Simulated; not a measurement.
# Er4Re4Si4, r2SCAN: a self-consistent calculation at fixed positions

Program: an electronic-structure code (development build), plane waves with its own PAW datasets. The cell is a known structure type with other elements put in, then strained and with its atoms displaced. It was generated, and needn't be a real material.

## Input

Lengths are in Å, energies in eV and positions fractional. Keys for the starting density, mixing and convergence are left out.

```yaml
crystal:
  lattice:
    - [6.899814, -0.093616, 0.238256]
    - [-0.05442, 4.050769, 0.069704]
    - [0.27349, 0.13764, 7.778057]
  atoms:
    - { symbol: Er, position: [0.007947, 0.204815, 0.673186] }
    - { symbol: Er, position: [0.489549, 0.772382, 0.190749] }
    - { symbol: Er, position: [0.528603, 0.277677, 0.831915] }
    - { symbol: Er, position: [0.983877, 0.754052, 0.33483] }
    - { symbol: Re, position: [0.143653, 0.237598, 0.052271] }
    - { symbol: Re, position: [0.337268, 0.743768, 0.581074] }
    - { symbol: Re, position: [0.652638, 0.235526, 0.453764] }
    - { symbol: Re, position: [0.861183, 0.766649, 0.91041] }
    - { symbol: Si, position: [0.244375, 0.241734, 0.381588] }
    - { symbol: Si, position: [0.228744, 0.759018, 0.862092] }
    - { symbol: Si, position: [0.782379, 0.256182, 0.114544] }
    - { symbol: Si, position: [0.73838, 0.758512, 0.602682] }
kpoints:
  mp_grid: { grid: [3, 5, 3], shift: [0.0, 0.5, 0.5] }
magnetization:
  spin_polarized: false
scf:
  occupations: { method: fermi_dirac }
  lower_state_search: standard
hamiltonian:
  pseudopotentials: { kind: paw }
  xc: r2scan
basis:
  ecutwfc: 500
```

## Result

- Free energy: -94468.2389 eV per cell, -7872.3532 eV per atom (its zero depends on the PAW datasets)
- Energy extrapolated to zero smearing: -94467.4958 eV per cell
- Valence electrons: 164
- k-points at the start of the run: 23
- Spin: not polarised

Electrons near each atom are the smooth valence density's integral over a sphere (radii in Å: Er 1.40, Re 1.40, Si 1.40). The spheres may overlap, only waves up to 11 Å⁻¹ are summed, and the values aren't ionic charges.

| Atom | Electrons |
|---|---|
| Er 1 | 20.32 |
| Er 2 | 20.05 |
| Er 3 | 20.12 |
| Er 4 | 20.20 |
| Re 5 | 13.64 |
| Re 6 | 13.70 |
| Re 7 | 13.70 |
| Re 8 | 13.72 |
| Si 9 | 3.59 |
| Si 10 | 4.00 |
| Si 11 | 3.63 |
| Si 12 | 3.97 |

Long-wave Fourier components of the smooth valence density, as its integral over the cell times exp(-iG·r), in electrons:

| h k l | d, Å | Re | Im |
|---|---|---|---|
| 0 0 1 | 7.760 | -3.39 | 5.00 |
| 1 0 0 | 6.885 | 3.46 | 2.54 |
| 1 0 1 | 5.340 | -8.77 | 1.37 |
| 1 0 -1 | 4.979 | -6.05 | -3.12 |
| 0 1 0 | 4.048 | 7.51 | 0.73 |
| 0 0 2 | 3.880 | -11.2 | 3.84 |
| 0 1 1 | 3.643 | 34.0 | -4.45 |
| 0 1 -1 | 3.537 | -37.7 | -2.57 |
| 1 -1 0 | 3.534 | 3.55 | -0.42 |
| 1 0 2 | 3.487 | -18.2 | 0.68 |
| 1 1 0 | 3.446 | 8.71 | 0.93 |
| 2 0 0 | 3.442 | 44.1 | -2.37 |
| 1 0 -2 | 3.283 | 23.9 | -1.99 |
| 2 0 1 | 3.232 | -1.19 | -4.51 |

This state isn't known to be the ground state.
